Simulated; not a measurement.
# MoO, PBE: a self-consistent calculation at fixed positions

Program: an electronic-structure code (development build), plane waves with its own PAW datasets. The system is an isolated atom, molecule or cluster in a periodic box.

## Input

Lengths are in Å, energies in eV and positions fractional. Keys for the starting density, mixing and convergence are left out.

```yaml
crystal:
  lattice:
    - [8.443135, 0.0, 0.0]
    - [0.0, 6.968588, 0.0]
    - [0.0, 0.0, 7.055926]
  atoms:
    - { symbol: Mo, position: [0.64057, 0.05942, 0.285538] }
    - { symbol: O, position: [0.403211, 0.107186, 0.356827] }
kpoints:
  mp_grid: { grid: [1, 1, 1], shift: [0.0, 0.0, 0.0] }
magnetization:
  spin_polarized: false
scf:
  occupations: { method: fermi_dirac }
  lower_state_search: "off"
hamiltonian:
  pseudopotentials: { kind: paw }
  xc: pbe
basis:
  ecutwfc: 420
```

## Result

- Free energy: -5514.2637 eV per cell, -2757.1318 eV per atom (its zero depends on the PAW datasets)
- Energy extrapolated to zero smearing: -5514.0105 eV per cell
- Valence electrons: 20
- k-points at the start of the run: 1
- Spin: not polarised

Electrons near each atom are the smooth valence density's integral over a sphere (radii in Å: Mo 1.40, O 0.95). The spheres may overlap, only waves up to 11 Å⁻¹ are summed, and the values aren't ionic charges.

| Atom | Electrons |
|---|---|
| Mo 1 | 12.11 |
| O 2 | 5.31 |

Long-wave Fourier components of the smooth valence density, as its integral over the cell times exp(-iG·r), in electrons:

| h k l | d, Å | Re | Im |
|---|---|---|---|
| 1 0 0 | 8.443 | -13.1 | 6.16 |
| 0 0 1 | 7.056 | -6.38 | -16.3 |
| 0 1 0 | 6.969 | 15.7 | -8.06 |
| 1 0 1 | 5.414 | 10.2 | 10.7 |
| 1 0 -1 | 5.414 | -1.33 | -10.6 |
| 1 1 0 | 5.374 | -9.14 | 10.8 |
| 1 -1 0 | 5.374 | -11.4 | -0.09 |
| 0 1 1 | 4.958 | -11.4 | -9.99 |
| 0 1 -1 | 4.958 | 1.58 | 16.0 |
| 1 1 1 | 4.275 | 13.4 | 4.84 |
| 1 1 -1 | 4.275 | -5.51 | -9.53 |
| 1 -1 1 | 4.275 | 3.56 | 11.7 |
| 1 -1 -1 | 4.275 | 2.19 | -7.74 |
| 2 0 0 | 4.222 | 0.00 | -5.09 |

This state isn't known to be the ground state.
